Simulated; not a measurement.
# B6Ga2, a composed functional: a self-consistent calculation at fixed positions

Program: an electronic-structure code (development build), plane waves with its own PAW datasets. The cell is a known structure type with other elements put in, at an estimated volume. It was generated, and needn't be a real material.

## Input

Lengths are in Å, energies in eV and positions fractional. Keys for the starting density, mixing and convergence are left out.

```yaml
crystal:
  lattice:
    - [1.991774, -3.71387, 0.0]
    - [0.0, 2.391036, -3.470297]
    - [4.458334, 0.0, 0.0]
  atoms:
    - { symbol: B, position: [0.1, 0.75, 0.75] }
    - { symbol: B, position: [0.5, 0.35, 0.75] }
    - { symbol: B, position: [0.9, 0.15, 0.75] }
    - { symbol: B, position: [0.9, 0.25, 0.25] }
    - { symbol: B, position: [0.5, 0.65, 0.25] }
    - { symbol: B, position: [0.1, 0.85, 0.25] }
    - { symbol: Ga, position: [0.0, 0.0, 0.0] }
    - { symbol: Ga, position: [0.0, 0.5, 0.5] }
kpoints:
  mp_grid: { grid: [6, 5, 5], shift: [0.0, 0.5, 0.5] }
magnetization:
  spin_polarized: false
scf:
  occupations: { method: fermi_dirac }
  lower_state_search: "off"
hamiltonian:
  pseudopotentials: { kind: paw }
  xc: { exchange: r2scan, correlation: pbe }
basis:
  ecutwfc: 500
```

## Result

- Free energy: -8470.7018 eV per cell, -1058.8377 eV per atom (its zero depends on the PAW datasets)
- Energy extrapolated to zero smearing: -8470.6616 eV per cell
- Valence electrons: 44
- k-points at the start of the run: 76
- Spin: not polarised

Electrons near each atom are the smooth valence density's integral over a sphere (radii in Å: B 1.15, Ga 1.40). The spheres may overlap, only waves up to 11 Å⁻¹ are summed, and the values aren't ionic charges.

| Atom | Electrons |
|---|---|
| B 1 | 3.98 |
| B 2 | 3.99 |
| B 3 | 3.98 |
| B 4 | 3.98 |
| B 5 | 3.99 |
| B 6 | 3.98 |
| Ga 7 | 16.35 |
| Ga 8 | 16.35 |

Long-wave Fourier components of the smooth valence density, as its integral over the cell times exp(-iG·r), in electrons:

| h k l | d, Å | Re | Im |
|---|---|---|---|
| 0 1 1 | 3.058 | 20.2 | 0.00 |
| 1 0 0 | 3.058 | 20.2 | 0.00 |
| 1 -1 1 | 3.058 | 20.2 | 0.00 |
| 1 -1 -1 | 2.223 | 14.0 | 0.00 |
| 1 0 2 | 2.223 | 14.0 | 0.00 |
| 0 1 -1 | 2.223 | 14.0 | 0.00 |
| 2 -1 1 | 2.107 | 12.7 | 0.00 |
| 1 1 1 | 2.107 | 12.7 | 0.00 |
| 1 -2 0 | 2.107 | 12.7 | 0.00 |
| 0 0 2 | 1.868 | 10.6 | 0.00 |
| 2 -1 0 | 1.835 | -1.49 | 0.00 |
| 1 1 0 | 1.835 | 1.49 | 0.00 |
| 1 1 2 | 1.835 | -1.48 | 0.00 |
| 1 -2 -1 | 1.835 | 1.49 | 0.00 |

This state isn't known to be the ground state.
